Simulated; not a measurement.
# Hg2Sm2Cs2Se6, PBEsol +U: a self-consistent calculation at fixed positions

Program: an electronic-structure code (development build), plane waves with its own PAW datasets. The cell is strained, with displaced atoms. It was generated, and needn't be a real material.

## Input

Lengths are in Å, energies in eV and positions fractional. Keys for the starting density, mixing and convergence are left out.

```yaml
crystal:
  lattice:
    - [4.413109, -0.01305, -0.032096]
    - [2.230665, -8.135118, -0.048141]
    - [0.083246, -0.045053, -11.414032]
  atoms:
    - { symbol: Hg, position: [0.414893, 0.09553, 0.738732] }
    - { symbol: Hg, position: [0.543681, 0.896364, 0.246595] }
    - { symbol: Sm, position: [0.95866, 0.996667, 0.010057] }
    - { symbol: Sm, position: [0.023901, 0.002883, 0.497997] }
    - { symbol: Cs, position: [0.775072, 0.536806, 0.752861] }
    - { symbol: Cs, position: [0.238577, 0.489685, 0.247821] }
    - { symbol: Se, position: [0.433724, 0.23105, 0.949834] }
    - { symbol: Se, position: [0.639895, 0.777047, 0.46047] }
    - { symbol: Se, position: [0.603272, 0.734723, 0.058027] }
    - { symbol: Se, position: [0.361155, 0.249063, 0.550453] }
    - { symbol: Se, position: [0.999481, 0.886406, 0.76485] }
    - { symbol: Se, position: [0.949803, 0.096606, 0.249462] }
kpoints:
  mp_grid: { grid: [4, 3, 2], shift: [0.5, 0.0, 0.0] }
magnetization:
  spin_polarized: false
scf:
  occupations: { method: fermi_dirac }
hamiltonian:
  pseudopotentials: { kind: paw }
  xc: pbesol
  hubbard: { projectors: atomic, sites: [{ species: Sm, l: f, u_eff: 3.84 }] }
basis:
  ecutwfc: 420
```

## Result

- Free energy: -87343.2214 eV per cell, -7278.6018 eV per atom (its zero depends on the PAW datasets)
- Energy extrapolated to zero smearing: -87343.0981 eV per cell
- Valence electrons: 186
- k-points at the start of the run: 12
- Spin: not polarised

Electrons near each atom are the smooth valence density's integral over a sphere (radii in Å: Hg 1.40, Sm 1.40, Cs 1.40, Se 1.40). The spheres may overlap, only waves up to 11 Å⁻¹ are summed, and the values aren't ionic charges.

| Atom | Electrons |
|---|---|
| Hg 1 | 18.62 |
| Hg 2 | 18.66 |
| Sm 3 | 13.66 |
| Sm 4 | 13.63 |
| Cs 5 | 6.67 |
| Cs 6 | 6.68 |
| Se 7 | 15.00 |
| Se 8 | 15.02 |
| Se 9 | 14.99 |
| Se 10 | 15.03 |
| Se 11 | 14.98 |
| Se 12 | 15.05 |

Eigenvalues of the Hubbard occupation matrices (for one spin):

- Sm 3 4f: 0.00 0.01 0.01 0.02 0.73 0.99 1.00
- Sm 4 4f: 0.00 0.01 0.01 0.02 0.74 0.99 1.00

Long-wave Fourier components of the smooth valence density, as its integral over the cell times exp(-iG·r), in electrons:

| h k l | d, Å | Re | Im |
|---|---|---|---|
| 0 0 1 | 11.413 | 0.26 | -0.94 |
| 0 1 0 | 8.128 | 70.8 | 3.14 |
| 0 1 1 | 6.645 | 16.8 | 1.16 |
| 0 1 -1 | 6.596 | -20.9 | 2.96 |
| 0 0 2 | 5.706 | -3.16 | -4.64 |
| 0 1 2 | 4.688 | -10.5 | -1.58 |
| 0 1 -2 | 4.653 | -10.4 | -3.64 |
| 1 1 0 | 4.265 | -23.2 | 3.65 |
| 1 0 0 | 4.252 | -18.7 | 4.25 |
| 0 2 0 | 4.064 | -3.39 | -1.63 |
| 1 1 1 | 4.016 | -11.8 | -1.36 |
| 1 0 1 | 4.000 | 13.0 | 8.34 |
| 1 1 -1 | 3.974 | 29.7 | 9.64 |
| 1 0 -1 | 3.969 | -19.6 | 5.91 |

This state isn't known to be the ground state.
